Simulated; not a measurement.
# Mn2F6K2, PBEsol: a self-consistent calculation at fixed positions

Program: an electronic-structure code (development build), plane waves with its own PAW datasets. The cell is strained, with displaced atoms. It was generated, and needn't be a real material.

## Input

Lengths are in Å, energies in eV and positions fractional. Keys for the starting density, mixing and convergence are left out.

```yaml
crystal:
  lattice:
    - [8.547584, -0.17041, 0.091367]
    - [-0.085205, 4.014354, -0.058475]
    - [0.045684, -0.058475, 4.027707]
  atoms:
    - { symbol: Mn, position: [0.248968, 0.496919, 0.507995] }
    - { symbol: Mn, position: [0.747419, 0.510453, 0.49277] }
    - { symbol: F, position: [0.992524, 0.510976, 0.49212] }
    - { symbol: F, position: [0.498763, 0.509811, 0.500688] }
    - { symbol: F, position: [0.249739, 0.017792, 0.506641] }
    - { symbol: F, position: [0.748379, 0.008553, 0.505251] }
    - { symbol: F, position: [0.248483, 0.496095, 0.992837] }
    - { symbol: F, position: [0.753024, 0.493921, 0.993112] }
    - { symbol: K, position: [0.000307, 0.003685, 0.008031] }
    - { symbol: K, position: [0.498026, 0.987898, 0.013478] }
kpoints:
  mp_grid: { grid: [2, 5, 5], shift: [0.0, 0.5, 0.0] }
magnetization:
  spin_polarized: false
scf:
  occupations: { method: fermi_dirac }
  lower_state_search: "off"
hamiltonian:
  pseudopotentials: { kind: paw }
  xc: pbesol
basis:
  ecutwfc: 420
```

## Result

- Free energy: -15575.2698 eV per cell, -1557.5270 eV per atom (its zero depends on the PAW datasets)
- Energy extrapolated to zero smearing: -15575.0171 eV per cell
- Valence electrons: 90
- k-points at the start of the run: 26
- Spin: not polarised

Electrons near each atom are the smooth valence density's integral over a sphere (radii in Å: Mn 1.40, F 0.96, K 1.40). The spheres may overlap, only waves up to 11 Å⁻¹ are summed, and the values aren't ionic charges.

| Atom | Electrons |
|---|---|
| Mn 1 | 14.66 |
| Mn 2 | 14.66 |
| F 3 | 6.67 |
| F 4 | 6.67 |
| F 5 | 6.71 |
| F 6 | 6.70 |
| F 7 | 6.70 |
| F 8 | 6.70 |
| K 9 | 7.83 |
| K 10 | 7.83 |

Long-wave Fourier components of the smooth valence density, as its integral over the cell times exp(-iG·r), in electrons:

| h k l | d, Å | Re | Im |
|---|---|---|---|
| 1 0 0 | 8.541 | 0.00 | 0.15 |
| 2 0 0 | 4.270 | -23.8 | 0.24 |
| 0 0 1 | 4.026 | -23.6 | -0.07 |
| 0 1 0 | 4.011 | -23.6 | 0.28 |
| 1 -1 0 | 3.688 | 1.17 | 0.31 |
| 1 0 1 | 3.671 | 1.53 | -0.42 |
| 1 0 -1 | 3.612 | -0.80 | -0.21 |
| 1 1 0 | 3.575 | -1.33 | -0.81 |
| 2 -1 0 | 2.985 | 19.8 | -2.01 |
| 2 0 1 | 2.961 | 19.6 | -1.65 |
| 2 0 -1 | 2.899 | 19.2 | 2.03 |
| 0 1 -1 | 2.882 | 19.1 | 0.18 |
| 2 1 0 | 2.866 | 19.1 | 1.46 |
| 3 0 0 | 2.847 | -0.06 | 0.44 |

This state isn't known to be the ground state.
